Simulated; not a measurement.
# LuP, r2SCAN with spin-orbit coupling: a self-consistent calculation at fixed positions

Program: an electronic-structure code (development build), plane waves with its own PAW datasets. The cell is a known structure type with other elements put in, then strained and with its atoms displaced. It was generated, and needn't be a real material.

## Input

Lengths are in Å, energies in eV and positions fractional. Keys for the starting density, mixing and convergence are left out.

```yaml
crystal:
  lattice:
    - [-0.004845, 2.771965, 2.78461]
    - [2.801951, -0.013274, 2.793038]
    - [2.788287, 2.766729, 0.00039]
  atoms:
    - { symbol: Lu, position: [0.976512, 0.021433, 0.970027] }
    - { symbol: P, position: [0.546286, 0.474371, 0.49582] }
kpoints:
  mp_grid: { grid: [6, 6, 6], shift: [0.5, 0.0, 0.0] }
magnetization:
  noncollinear: true
  spin_orbit: true
scf:
  occupations: { method: fermi_dirac }
hamiltonian:
  pseudopotentials: { kind: paw_fr }
  xc: r2scan
basis:
  ecutwfc: 500
```

## Result

- Free energy: -15481.1789 eV per cell, -7740.5894 eV per atom (its zero depends on the PAW datasets)
- Energy extrapolated to zero smearing: -15481.1780 eV per cell
- Valence electrons: 30
- k-points at the start of the run: 108
- Spin: spinor wavefunctions, with every site's spin moment under 0.01 μB

Electrons near each atom are the smooth valence density's integral over a sphere (radii in Å: Lu 1.40, P 1.39). The spheres may overlap, only waves up to 11 Å⁻¹ are summed, and the values aren't ionic charges.

| Atom | Electrons |
|---|---|
| Lu 1 | 22.88 |
| P 2 | 4.76 |

Long-wave Fourier components of the smooth valence density, as its integral over the cell times exp(-iG·r), in electrons:

| h k l | d, Å | Re | Im |
|---|---|---|---|
| 0 1 0 | 3.232 | 15.6 | -2.78 |
| 1 0 0 | 3.219 | 15.6 | 3.29 |
| 1 1 1 | 3.212 | 15.3 | 3.82 |
| 0 0 1 | 3.211 | 15.3 | 3.30 |
| 0 1 1 | 2.797 | 18.0 | 1.19 |
| 1 1 0 | 2.789 | 18.0 | 0.00 |
| 1 0 1 | 2.776 | 16.9 | 4.95 |
| 1 2 1 | 1.978 | 12.7 | 0.84 |
| 1 -1 0 | 1.977 | 12.1 | 3.33 |
| 1 0 -1 | 1.972 | 12.6 | -0.59 |
| 0 1 -1 | 1.970 | 11.9 | -3.87 |
| 2 1 1 | 1.964 | 11.8 | 4.11 |
| 1 1 2 | 1.964 | 11.6 | 4.65 |
| 0 2 1 | 1.690 | 10.4 | -0.81 |

This state isn't known to be the ground state.
